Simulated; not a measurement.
# Zn2P2Yb, a composed functional: a self-consistent calculation at fixed positions

Program: an electronic-structure code (development build), plane waves with its own PAW datasets. The cell is strained, with displaced atoms. It was generated, and needn't be a real material.

## Input

Lengths are in Å, energies in eV and positions fractional. Keys for the starting density, mixing and convergence are left out.

```yaml
crystal:
  lattice:
    - [2.112357, 3.536757, 0.05091]
    - [-2.101117, 3.530268, 0.000444]
    - [0.084347, 0.049554, 6.644071]
  atoms:
    - { symbol: Zn, position: [0.329993, 0.336219, 0.631853] }
    - { symbol: Zn, position: [0.706245, 0.655084, 0.363287] }
    - { symbol: P, position: [0.330945, 0.340394, 0.274789] }
    - { symbol: P, position: [0.641601, 0.688169, 0.734369] }
    - { symbol: Yb, position: [0.012012, 0.007566, 0.996744] }
kpoints:
  mp_grid: { grid: [5, 5, 3], shift: [0.0, 0.5, 0.0] }
magnetization:
  spin_polarized: false
scf:
  occupations: { method: fermi_dirac }
  lower_state_search: "off"
hamiltonian:
  pseudopotentials: { kind: paw }
  xc: { exchange: rpbe, correlation: pbe }
basis:
  ecutwfc: 420
```

## Result

- Free energy: -21977.2403 eV per cell, -4395.4481 eV per atom (its zero depends on the PAW datasets)
- Energy extrapolated to zero smearing: -21977.2063 eV per cell
- Valence electrons: 58
- k-points at the start of the run: 38
- Spin: not polarised

Electrons near each atom are the smooth valence density's integral over a sphere (radii in Å: Zn 1.40, P 1.39, Yb 1.40). The spheres may overlap, only waves up to 11 Å⁻¹ are summed, and the values aren't ionic charges.

| Atom | Electrons |
|---|---|
| Zn 1 | 11.39 |
| Zn 2 | 11.38 |
| P 3 | 4.69 |
| P 4 | 4.66 |
| Yb 5 | 22.02 |

Long-wave Fourier components of the smooth valence density, as its integral over the cell times exp(-iG·r), in electrons:

| h k l | d, Å | Re | Im |
|---|---|---|---|
| 0 0 1 | 6.642 | 6.15 | 0.26 |
| 1 0 0 | 3.623 | 8.25 | -0.85 |
| 0 1 0 | 3.614 | 5.82 | -0.91 |
| 1 1 0 | 3.533 | 4.98 | -1.30 |
| 0 0 2 | 3.321 | 11.0 | 0.91 |
| 1 0 1 | 3.220 | 30.3 | -2.75 |
| 0 1 -1 | 3.193 | 16.2 | -1.45 |
| 0 1 1 | 3.156 | 30.6 | 0.68 |
| 1 0 -1 | 3.143 | 12.8 | -0.21 |
| 1 1 1 | 3.139 | 16.6 | -1.58 |
| 1 1 -1 | 3.100 | 30.3 | -4.23 |
| 1 0 2 | 2.484 | 3.02 | 0.66 |
| 0 1 -2 | 2.462 | 28.3 | -1.33 |
| 1 1 2 | 2.438 | 27.8 | -1.93 |

This state isn't known to be the ground state.
